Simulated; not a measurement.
# FB6, BLYP: a self-consistent calculation at fixed positions

Program: an electronic-structure code (development build), plane waves with its own PAW datasets. The cell is a known structure type with other elements put in, at an estimated volume. It was generated, and needn't be a real material.

## Input

Lengths are in Å, energies in eV and positions fractional. Keys for the starting density, mixing and convergence are left out.

```yaml
crystal:
  lattice:
    - [3.717796, 0.0, 0.0]
    - [0.0, 3.717796, 0.0]
    - [0.0, 0.0, 3.717796]
  atoms:
    - { symbol: F, position: [0.0, 0.0, 0.0] }
    - { symbol: B, position: [0.5, 0.5, 0.207] }
    - { symbol: B, position: [0.5, 0.5, 0.793] }
    - { symbol: B, position: [0.207, 0.5, 0.5] }
    - { symbol: B, position: [0.793, 0.5, 0.5] }
    - { symbol: B, position: [0.5, 0.207, 0.5] }
    - { symbol: B, position: [0.5, 0.793, 0.5] }
kpoints:
  mp_grid: { grid: [5, 5, 5], shift: [0.5, 0.5, 0.5] }
magnetization:
  spin_polarized: false
scf:
  occupations: { method: fermi_dirac }
  lower_state_search: "off"
hamiltonian:
  pseudopotentials: { kind: paw }
  xc: blyp
basis:
  ecutwfc: 420
```

## Result

- Free energy: -1738.0473 eV per cell, -248.2925 eV per atom (its zero depends on the PAW datasets)
- Energy extrapolated to zero smearing: -1737.9381 eV per cell
- Valence electrons: 25
- k-points at the start of the run: 10
- Spin: not polarised

Electrons near each atom are the smooth valence density's integral over a sphere (radii in Å: F 0.96, B 1.15). The spheres may overlap, only waves up to 11 Å⁻¹ are summed, and the values aren't ionic charges.

| Atom | Electrons |
|---|---|
| F 1 | 6.54 |
| B 2 | 4.40 |
| B 3 | 4.40 |
| B 4 | 4.40 |
| B 5 | 4.40 |
| B 6 | 4.40 |
| B 7 | 4.40 |

Long-wave Fourier components of the smooth valence density, as its integral over the cell times exp(-iG·r), in electrons:

| h k l | d, Å | Re | Im |
|---|---|---|---|
| 0 0 1 | 3.718 | -0.49 | 0.00 |
| 0 1 0 | 3.718 | -0.49 | 0.00 |
| 1 0 0 | 3.718 | -0.49 | 0.00 |
| 0 1 1 | 2.629 | 6.23 | 0.00 |
| 0 1 -1 | 2.629 | 6.23 | 0.00 |
| 1 0 1 | 2.629 | 6.23 | 0.00 |
| 1 0 -1 | 2.629 | 6.23 | 0.00 |
| 1 1 0 | 2.629 | 6.23 | 0.00 |
| 1 -1 0 | 2.629 | 6.23 | 0.00 |
| 1 1 1 | 2.147 | 5.48 | 0.00 |
| 1 1 -1 | 2.147 | 5.48 | 0.00 |
| 1 -1 1 | 2.147 | 5.48 | 0.00 |
| 1 -1 -1 | 2.147 | 5.48 | 0.00 |
| 0 0 2 | 1.859 | 5.00 | 0.00 |

This state isn't known to be the ground state.
